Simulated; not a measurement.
# La4Pd12, r2SCAN: a self-consistent calculation at fixed positions

Program: an electronic-structure code (development build), plane waves with its own PAW datasets. The cell is a known structure type with other elements put in, at an estimated volume. It was generated, and needn't be a real material.

## Input

Lengths are in Å, energies in eV and positions fractional. Keys for the starting density, mixing and convergence are left out.

```yaml
crystal:
  lattice:
    - [3.025957, 5.241107, 0.0]
    - [-3.025957, 5.241107, 0.0]
    - [0.0, 0.0, 9.958915]
  atoms:
    - { symbol: La, position: [0.0, 0.0, 0.0] }
    - { symbol: La, position: [0.0, 0.0, 0.5] }
    - { symbol: La, position: [0.3333, 0.3334, 0.25] }
    - { symbol: La, position: [0.6666, 0.6667, 0.75] }
    - { symbol: Pd, position: [0.833, 0.833, 0.25] }
    - { symbol: Pd, position: [0.167, 0.666, 0.75] }
    - { symbol: Pd, position: [0.334, 0.833, 0.25] }
    - { symbol: Pd, position: [0.167, 0.167, 0.75] }
    - { symbol: Pd, position: [0.833, 0.334, 0.25] }
    - { symbol: Pd, position: [0.666, 0.167, 0.75] }
    - { symbol: Pd, position: [0.5, 0.5, 0.0] }
    - { symbol: Pd, position: [0.5, 0.0, 0.5] }
    - { symbol: Pd, position: [0.0, 0.5, 0.0] }
    - { symbol: Pd, position: [0.5, 0.5, 0.5] }
    - { symbol: Pd, position: [0.5, 0.0, 0.0] }
    - { symbol: Pd, position: [0.0, 0.5, 0.5] }
kpoints:
  mp_grid: { grid: [4, 4, 2], shift: [0.0, 0.0, 0.0] }
magnetization:
  spin_polarized: false
scf:
  occupations: { method: fermi_dirac, width: 0.0786 }
  lower_state_search: "off"
hamiltonian:
  pseudopotentials: { kind: paw }
  xc: r2scan
basis:
  ecutwfc: 500
```

## Result

- Free energy: -108899.9144 eV per cell, -6806.2447 eV per atom (its zero depends on the PAW datasets)
- Energy extrapolated to zero smearing: -108899.8488 eV per cell
- Valence electrons: 260
- k-points at the start of the run: 14
- Spin: not polarised

Electrons near each atom are the smooth valence density's integral over a sphere (radii in Å: La 1.40, Pd 1.40). The spheres may overlap, only waves up to 11 Å⁻¹ are summed, and the values aren't ionic charges.

| Atom | Electrons |
|---|---|
| La 1 | 8.30 |
| La 2 | 8.30 |
| La 3 | 8.29 |
| La 4 | 8.29 |
| Pd 5 | 17.25 |
| Pd 6 | 17.25 |
| Pd 7 | 17.25 |
| Pd 8 | 17.25 |
| Pd 9 | 17.25 |
| Pd 10 | 17.25 |
| Pd 11 | 17.25 |
| Pd 12 | 17.25 |
| Pd 13 | 17.25 |
| Pd 14 | 17.25 |
| Pd 15 | 17.25 |
| Pd 16 | 17.25 |

Long-wave Fourier components of the smooth valence density, as the integral over the cell of the density times exp(-iG·r), in electrons:

| h k l | d, Å | Re | Im |
|---|---|---|---|
| 0 1 0 | 5.241 | -8.12 | 0.00 |
| 1 0 0 | 5.241 | -8.12 | 0.00 |
| 1 1 0 | 5.241 | -8.11 | 0.00 |
| 0 1 1 | 4.638 | 14.1 | 0.00 |
| 0 1 -1 | 4.638 | -14.1 | 0.00 |
| 1 0 1 | 4.638 | 14.1 | 0.00 |
| 1 0 -1 | 4.638 | -14.1 | 0.00 |
| 1 1 1 | 4.638 | -14.1 | 0.00 |
| 1 1 -1 | 4.638 | 14.1 | 0.00 |
| 0 1 2 | 3.610 | -24.0 | 0.00 |
| 0 1 -2 | 3.610 | -24.0 | 0.00 |
| 1 0 2 | 3.610 | -24.0 | 0.00 |
| 1 0 -2 | 3.610 | -24.0 | 0.00 |
| 1 1 2 | 3.610 | -24.0 | 0.00 |

This state isn't known to be the ground state.
